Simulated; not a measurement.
# Cm2O2, r2SCAN0: a self-consistent calculation at fixed positions

Program: an electronic-structure code (development build), plane waves with its own PAW datasets. The cell is a crystal's, with a point defect. It was generated, and needn't be a real material.

## Input

Lengths are in Å, energies in eV and positions fractional. Keys for the starting density, mixing and convergence are left out.

```yaml
crystal:
  lattice:
    - [-2.822642, 5.22108, 2.817966]
    - [2.429765, -0.01951, 2.464109]
    - [2.480525, 2.474616, -0.07027]
  atoms:
    - { symbol: Cm, position: [0.004727, 0.017914, 0.961438], spin: 7.0 }
    - { symbol: O, position: [0.512725, 0.499544, 0.974027], spin: 0.0 }
    - { symbol: Cm, position: [0.266005, 0.751743, 0.493188], spin: -7.0 }
    - { symbol: O, position: [0.750825, 0.249327, 0.500575], spin: 0.0 }
kpoints:
  mp_grid: { grid: [2, 4, 4], shift: [0, 0, 0] }
magnetization:
  spin_polarized: true
scf:
  occupations: { method: fermi_dirac }
hamiltonian:
  pseudopotentials: { kind: paw }
  xc: r2scan0
basis:
  ecutwfc: 500
```

## Result

The hybrid ran on the mesh above. Its free energy and density were then corrected to a 3×6×6 mesh, by adding the change that an r2SCAN run showed between the two meshes.

- Free energy: -33516.5377 eV per cell, -8379.1344 eV per atom (its zero depends on the PAW datasets)
- Valence electrons: 48
- k-points at the start of the run: 20
- Spin: collinear
- Total spin moment of the cell: about 0.0 μB

Electrons near each atom are the smooth valence density's integral over a sphere (radii in Å: Cm 1.40, O 0.95). The spheres may overlap, only waves up to 11 Å⁻¹ are summed, and the values aren't ionic charges. The spin moments are the program's own, from other spheres that don't overlap.

| Atom | Electrons | Spin moment, μB |
|---|---|---|
| Cm 1 | 15.84 | 6.41 |
| O 2 | 5.45 | 0.39 |
| Cm 3 | 15.84 | -6.40 |
| O 4 | 5.43 | -0.45 |

Long-wave Fourier components of the smooth valence density, as the integral over the cell of the density times exp(-iG·r), in electrons:

| h k l | d, Å | Re | Im |
|---|---|---|---|
| 1 0 0 | 6.301 | 7.93 | -9.32 |
| 2 0 0 | 3.151 | 0.06 | 0.30 |
| 1 0 1 | 3.021 | 5.34 | 6.66 |
| 0 1 0 | 3.008 | 5.05 | 3.91 |
| 0 1 1 | 2.962 | 5.14 | -4.40 |
| 0 0 1 | 2.951 | -0.33 | 2.63 |
| 1 -1 0 | 2.877 | 0.00 | 1.23 |
| 1 1 1 | 2.845 | -0.03 | 1.89 |
| 1 1 0 | 2.577 | 23.8 | -2.33 |
| 2 0 1 | 2.543 | 23.4 | 0.14 |
| 1 -1 -1 | 2.542 | 23.2 | -3.26 |
| 1 0 -1 | 2.422 | 4.35 | 2.37 |
| 2 -1 0 | 2.347 | 4.63 | 4.18 |
| 2 1 1 | 2.335 | 4.44 | 3.70 |

This state isn't known to be the ground state. The atoms' spin moments are those before the correction to the finer mesh. An open f shell has many self-consistent states, and a run often ends in a higher one.
